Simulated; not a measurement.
# P2Na6N3O6CdCs, PBE: a self-consistent calculation at fixed positions

Program: an electronic-structure code (development build), plane waves with its own PAW datasets. The cell is a stack of two films. It was generated, and needn't be a real material.

## Input

Lengths are in Å, energies in eV and positions fractional. Keys for the starting density, mixing and convergence are left out.

```yaml
crystal:
  lattice:
    - [8.36495, -0.109048, -0.075717]
    - [0.054919, -5.332382, -0.118879]
    - [-0.083023, 0.206301, 9.052687]
  atoms:
    - { symbol: P, position: [0.712864, 0.996205, 0.242452] }
    - { symbol: P, position: [0.204749, 0.495236, 0.405012] }
    - { symbol: Na, position: [0.70894, 0.49635, 0.082541] }
    - { symbol: Na, position: [0.204113, 0.493945, 0.081933] }
    - { symbol: Na, position: [0.04244, 0.998649, 0.243443] }
    - { symbol: Na, position: [0.544602, 0.496192, 0.406154] }
    - { symbol: Na, position: [0.373863, 0.99323, 0.24389] }
    - { symbol: Na, position: [0.87739, 0.490426, 0.403376] }
    - { symbol: "N", position: [0.641388, 0.658667, 0.692296] }
    - { symbol: "N", position: [0.33745, 0.26203, 0.902736] }
    - { symbol: "N", position: [0.860485, 0.209097, 0.838656] }
    - { symbol: O, position: [0.508811, 0.777628, 0.729138] }
    - { symbol: O, position: [0.31736, 0.178195, 0.779293] }
    - { symbol: O, position: [0.883637, 0.043577, 0.925817] }
    - { symbol: Cd, position: [0.596436, 0.193272, 0.67035] }
    - { symbol: O, position: [0.739244, 0.741177, 0.599032] }
    - { symbol: O, position: [0.983531, 0.249353, 0.538683] }
    - { symbol: O, position: [0.900292, 0.419601, 0.879972] }
    - { symbol: Cs, position: [0.135422, 0.729828, 0.671114] }
kpoints:
  mp_grid: { grid: [2, 4, 2], shift: [0.5, 0.5, 0.5] }
magnetization:
  spin_polarized: false
scf:
  occupations: { method: fermi_dirac }
  lower_state_search: "off"
hamiltonian:
  pseudopotentials: { kind: paw }
  xc: pbe
basis:
  ecutwfc: 420
```

## Result

- Free energy: -28898.9072 eV per cell, -1520.9951 eV per atom (its zero depends on the PAW datasets)
- Energy extrapolated to zero smearing: -28898.7075 eV per cell
- Valence electrons: 144
- k-points at the start of the run: 8
- Spin: not polarised

Electrons near each atom are the smooth valence density's integral over a sphere (radii in Å: P 1.39, Na 1.40, N 1.02, O 0.95, Cd 1.40, Cs 1.40). The spheres may overlap, only waves up to 11 Å⁻¹ are summed, and the values aren't ionic charges.

| Atom | Electrons |
|---|---|
| P 1 | 4.12 |
| P 2 | 4.20 |
| Na 3 | 8.21 |
| Na 4 | 8.30 |
| Na 5 | 8.26 |
| Na 6 | 8.28 |
| Na 7 | 8.27 |
| Na 8 | 8.58 |
| N 9 | 5.73 |
| N 10 | 5.42 |
| N 11 | 6.25 |
| O 12 | 5.82 |
| O 13 | 5.97 |
| O 14 | 6.00 |
| Cd 15 | 18.52 |
| O 16 | 5.86 |
| O 17 | 5.37 |
| O 18 | 6.03 |
| Cs 19 | 6.75 |

Long-wave Fourier components of the smooth valence density, as its integral over the cell times exp(-iG·r), in electrons:

| h k l | d, Å | Re | Im |
|---|---|---|---|
| 0 0 1 | 9.045 | -11.1 | 15.3 |
| 1 0 0 | 8.362 | -5.73 | 17.1 |
| 1 0 -1 | 6.194 | 21.2 | 4.31 |
| 1 0 1 | 6.087 | -4.09 | -21.6 |
| 0 1 0 | 5.327 | -8.44 | -19.7 |
| 0 1 -1 | 4.683 | -7.94 | -9.63 |
| 1 1 0 | 4.540 | 0.26 | -5.56 |
| 0 0 2 | 4.522 | -19.2 | -8.34 |
| 0 1 1 | 4.503 | 14.2 | -0.56 |
| 1 -1 0 | 4.447 | -5.81 | -8.04 |
| 2 0 0 | 4.181 | 0.49 | -6.05 |
| 1 1 -1 | 4.137 | 11.3 | 5.32 |
| 1 -1 1 | 4.036 | 1.57 | -3.45 |
| 1 0 -2 | 4.007 | 13.5 | -8.02 |

This state isn't known to be the ground state.
